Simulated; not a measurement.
# Cd4As6Br2, a composed functional: a self-consistent calculation at fixed positions

Program: an electronic-structure code (development build), plane waves with its own PAW datasets. The cell is a slab in vacuum. It was generated, and needn't be a real material.

## Input

Lengths are in Å, energies in eV and positions fractional. Keys for the starting density, mixing and convergence are left out.

```yaml
crystal:
  lattice:
    - [6.258559, 0.0, 0.0]
    - [-0.559653, -6.126498, 0.0]
    - [0.0, 0.0, 20.095436]
  atoms:
    - { symbol: Cd, position: [0.937598, 0.33681, 0.257067] }
    - { symbol: Cd, position: [0.187484, 0.881029, 0.065973] }
    - { symbol: Cd, position: [0.447352, 0.796241, 0.222804] }
    - { symbol: Cd, position: [0.641299, 0.374678, 0.032173] }
    - { symbol: As, position: [0.123135, 0.259601, 0.136916] }
    - { symbol: As, position: [0.284329, 0.309128, 0.325954] }
    - { symbol: As, position: [0.547776, 0.218086, 0.24029] }
    - { symbol: As, position: [0.051288, 0.479843, 0.050094] }
    - { symbol: As, position: [0.440559, 0.657569, 0.350731] }
    - { symbol: As, position: [0.4739, 0.436, 0.157092] }
    - { symbol: Br, position: [0.961368, 0.799711, 0.242447] }
    - { symbol: Br, position: [0.643952, 0.915262, 0.049901] }
kpoints:
  mp_grid: { grid: [3, 3, 1], shift: [0.0, 0.5, 0.0] }
magnetization:
  spin_polarized: false
scf:
  occupations: { method: fermi_dirac }
  lower_state_search: "off"
hamiltonian:
  pseudopotentials: { kind: paw }
  xc: { exchange: rpbe, correlation: pbe }
basis:
  ecutwfc: 420
```

## Result

- Free energy: -67801.5505 eV per cell, -5650.1292 eV per atom (its zero depends on the PAW datasets)
- Energy extrapolated to zero smearing: -67801.4585 eV per cell
- Valence electrons: 184
- k-points at the start of the run: 5
- Spin: not polarised

Electrons near each atom are the smooth valence density's integral over a sphere (radii in Å: Cd 1.40, As 1.40, Br 1.40). The spheres may overlap, only waves up to 11 Å⁻¹ are summed, and the values aren't ionic charges.

| Atom | Electrons |
|---|---|
| Cd 1 | 18.77 |
| Cd 2 | 18.64 |
| Cd 3 | 18.73 |
| Cd 4 | 18.61 |
| As 5 | 14.19 |
| As 6 | 14.07 |
| As 7 | 14.34 |
| As 8 | 14.15 |
| As 9 | 13.87 |
| As 10 | 14.33 |
| Br 11 | 6.05 |
| Br 12 | 6.04 |

Long-wave Fourier components of the smooth valence density, as the integral over the cell of the density times exp(-iG·r), in electrons:

| h k l | d, Å | Re | Im |
|---|---|---|---|
| 0 0 1 | 20.095 | 64.0 | -128 |
| 0 0 2 | 10.048 | -30.8 | -43.0 |
| 0 0 3 | 6.699 | 23.8 | -2.55 |
| 1 0 0 | 6.233 | -21.8 | -25.7 |
| 0 1 0 | 6.127 | -33.0 | -24.9 |
| 1 0 1 | 5.953 | -14.2 | 19.7 |
| 1 0 -1 | 5.953 | 29.3 | -21.0 |
| 0 1 1 | 5.860 | -27.3 | 11.1 |
| 0 1 -1 | 5.860 | 12.1 | -30.2 |
| 1 0 2 | 5.296 | 12.9 | -3.01 |
| 1 0 -2 | 5.296 | 21.5 | 15.3 |
| 0 1 2 | 5.231 | -7.39 | 10.4 |
| 0 1 -2 | 5.231 | 7.98 | 13.1 |
| 0 0 4 | 5.024 | 27.5 | -40.8 |

This state isn't known to be the ground state.
